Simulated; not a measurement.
# PtIn2, a composed functional: a self-consistent calculation at fixed positions

Program: an electronic-structure code (development build), plane waves with its own PAW datasets. The cell matches entry 9009034 of the Crystallography Open Database, at 0.995 times its volume per atom.

## Input

Lengths are in Å, energies in eV and positions fractional. Keys for the starting density, mixing and convergence are left out.

```yaml
crystal:
  lattice:
    - [0.0, 3.171314, 3.171314]
    - [3.171314, 0.0, 3.171314]
    - [3.171314, 3.171314, 0.0]
  atoms:
    - { symbol: Pt, position: [0.0, 0.0, 0.0] }
    - { symbol: In, position: [0.25, 0.25, 0.25] }
    - { symbol: In, position: [0.75, 0.75, 0.75] }
kpoints:
  mp_grid: { grid: [5, 5, 5], shift: [0.0, 0.0, 0.0] }
magnetization:
  spin_polarized: false
scf:
  occupations: { method: fermi_dirac }
  lower_state_search: "off"
hamiltonian:
  pseudopotentials: { kind: paw }
  xc: { exchange: r2scan, correlation: pbesol }
basis:
  ecutwfc: 500
```

## Result

- Free energy: -23793.7617 eV per cell, -7931.2539 eV per atom (its zero depends on the PAW datasets)
- Energy extrapolated to zero smearing: -23793.7376 eV per cell
- Valence electrons: 44
- k-points at the start of the run: 10
- Spin: not polarised

Electrons near each atom are the smooth valence density's integral over a sphere (radii in Å: Pt 1.40, In 1.40). The spheres may overlap, only waves up to 11 Å⁻¹ are summed, and the values aren't ionic charges.

| Atom | Electrons |
|---|---|
| Pt 1 | 17.22 |
| In 2 | 11.55 |
| In 3 | 11.55 |

Long-wave Fourier components of the smooth valence density, as its integral over the cell times exp(-iG·r), in electrons:

| h k l | d, Å | Re | Im |
|---|---|---|---|
| 0 0 1 | 3.662 | 12.8 | 0.00 |
| 0 1 0 | 3.662 | 12.8 | 0.00 |
| 1 0 0 | 3.662 | 12.8 | 0.00 |
| 1 1 1 | 3.662 | 12.8 | 0.00 |
| 0 1 1 | 3.171 | -4.34 | 0.00 |
| 1 0 1 | 3.171 | -4.34 | 0.00 |
| 1 1 0 | 3.171 | -4.34 | 0.00 |
| 0 1 -1 | 2.243 | 18.8 | 0.00 |
| 1 0 -1 | 2.243 | 18.8 | 0.00 |
| 1 1 2 | 2.243 | 18.8 | 0.00 |
| 1 2 1 | 2.243 | 18.8 | 0.00 |
| 1 -1 0 | 2.243 | 18.8 | 0.00 |
| 2 1 1 | 2.243 | 18.8 | 0.00 |
| 0 1 2 | 1.912 | 5.82 | 0.00 |

This state isn't known to be the ground state.
